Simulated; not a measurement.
# Mn2S2, PBE: a self-consistent calculation at fixed positions

Program: an electronic-structure code (development build), plane waves with its own PAW datasets. The cell is a known structure type with other elements put in, at an estimated volume. It was generated, and needn't be a real material.

## Input

Lengths are in Å, energies in eV and positions fractional. Keys for the starting density, mixing and convergence are left out.

```yaml
crystal:
  lattice:
    - [5.17313749, 2.58656874, 2.58656874]
    - [2.58656874, 5.17313749, 2.58656874]
    - [2.58656874, 2.58656874, 5.17313749]
  atoms:
    - { symbol: Mn, position: [0.0, 0.0, 0.0], spin: 5.0 }
    - { symbol: Mn, position: [0.5, 0.5, 0.5], spin: -5.0 }
    - { symbol: S, position: [0.25, 0.25, 0.25] }
    - { symbol: S, position: [0.75, 0.75, 0.75] }
kpoints:
  mp_grid: { grid: [6, 6, 6], shift: [0.5, 0.5, 0.5] }
magnetization:
  spin_polarized: true
scf:
  occupations: { method: fermi_dirac, width: 0.0159 }
hamiltonian:
  pseudopotentials: { kind: paw }
  xc: pbe
basis:
  ecutwfc: 420
```

## Result

- Free energy: -9603.9414 eV per cell, -2400.9853 eV per atom (its zero depends on the PAW datasets)
- Energy extrapolated to zero smearing: -9603.9414 eV per cell
- Valence electrons: 42
- k-points at the start of the run: 28
- Spin: collinear
- Total spin moment of the cell: about 0.0 μB

Electrons near each atom are the smooth valence density's integral over a sphere (radii in Å: Mn 1.40, S 1.32). The spheres may overlap, only waves up to 11 Å⁻¹ are summed, and the values aren't ionic charges. The spin moments are the program's own, from other spheres that don't overlap.

| Atom | Electrons | Spin moment, μB |
|---|---|---|
| Mn 1 | 13.98 | 4.13 |
| Mn 2 | 13.98 | -4.13 |
| S 3 | 5.44 | 0.00 |
| S 4 | 5.44 | 0.00 |

Long-wave Fourier components of the smooth valence density, as its integral over the cell times exp(-iG·r), in electrons:

| h k l | d, Å | Re | Im |
|---|---|---|---|
| 1 0 1 | 2.987 | 15.3 | 0.00 |
| 1 1 0 | 2.987 | 15.3 | 0.00 |
| 0 1 1 | 2.987 | 15.3 | 0.00 |
| 2 2 2 | 2.987 | 15.3 | 0.00 |
| 1 1 2 | 2.587 | 22.7 | 0.00 |
| 1 2 1 | 2.587 | 22.7 | 0.00 |
| 2 1 1 | 2.587 | 22.7 | 0.00 |
| 0 1 -1 | 1.829 | 14.7 | 0.00 |
| 1 0 -1 | 1.829 | 14.7 | 0.00 |
| 1 -1 0 | 1.829 | 14.7 | 0.00 |
| 2 3 3 | 1.829 | 14.7 | 0.00 |
| 3 3 2 | 1.829 | 14.7 | 0.00 |
| 3 2 3 | 1.829 | 14.7 | 0.00 |
| 0 0 2 | 1.560 | 11.2 | 0.00 |

This state isn't known to be the ground state.
